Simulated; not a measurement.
# Be2Li2P2, LDA: a self-consistent calculation at fixed positions

Program: an electronic-structure code (development build), plane waves with its own PAW datasets. The cell is strained, with displaced atoms. It was generated, and needn't be a real material.

## Input

Lengths are in Å, energies in eV and positions fractional. Keys for the starting density, mixing and convergence are left out.

```yaml
crystal:
  lattice:
    - [3.790167, 0.234869, -0.040383]
    - [0.234869, 3.682581, -0.03693]
    - [-0.067345, -0.061588, 5.998356]
  atoms:
    - { symbol: Be, position: [0.002924, 0.997039, 0.997987] }
    - { symbol: Be, position: [0.506917, 0.504658, 0.997176] }
    - { symbol: Li, position: [0.504574, 0.99396, 0.660566] }
    - { symbol: Li, position: [0.993791, 0.488104, 0.339997] }
    - { symbol: P, position: [0.506149, 0.000772, 0.225216] }
    - { symbol: P, position: [0.004884, 0.507256, 0.780138] }
kpoints:
  mp_grid: { grid: [5, 5, 3], shift: [0.0, 0.0, 0.5] }
magnetization:
  spin_polarized: false
scf:
  occupations: { method: fermi_dirac }
  lower_state_search: "off"
hamiltonian:
  pseudopotentials: { kind: paw }
  xc: lda
basis:
  ecutwfc: 420
```

## Result

- Free energy: -2034.9604 eV per cell, -339.1601 eV per atom (its zero depends on the PAW datasets)
- Energy extrapolated to zero smearing: -2034.9603 eV per cell
- Valence electrons: 20
- k-points at the start of the run: 38
- Spin: not polarised

Electrons near each atom are the smooth valence density's integral over a sphere (radii in Å: Be 1.31, Li 1.40, P 1.39). The spheres may overlap, only waves up to 11 Å⁻¹ are summed, and the values aren't ionic charges.

| Atom | Electrons |
|---|---|
| Be 1 | 2.03 |
| Be 2 | 2.02 |
| Li 3 | 2.75 |
| Li 4 | 2.75 |
| P 5 | 4.62 |
| P 6 | 4.66 |

Long-wave Fourier components of the smooth valence density, as the integral over the cell of the density times exp(-iG·r), in electrons:

| h k l | d, Å | Re | Im |
|---|---|---|---|
| 0 0 1 | 5.997 | 1.56 | 0.02 |
| 1 0 0 | 3.767 | 0.01 | 0.20 |
| 0 1 0 | 3.660 | 0.00 | 0.07 |
| 1 0 -1 | 3.219 | -0.10 | -1.03 |
| 1 0 1 | 3.161 | 0.22 | 0.79 |
| 0 1 -1 | 3.150 | 0.23 | 0.91 |
| 0 1 1 | 3.099 | -0.35 | -0.61 |
| 0 0 2 | 2.998 | -3.90 | 0.15 |
| 1 1 0 | 2.806 | -5.84 | -0.06 |
| 1 1 -1 | 2.570 | 2.30 | 0.11 |
| 1 1 1 | 2.514 | 1.83 | 0.11 |
| 1 -1 0 | 2.475 | -4.77 | 0.17 |
| 1 0 -2 | 2.369 | 0.02 | -3.65 |
| 0 1 -2 | 2.341 | -0.17 | 3.51 |

This state isn't known to be the ground state.
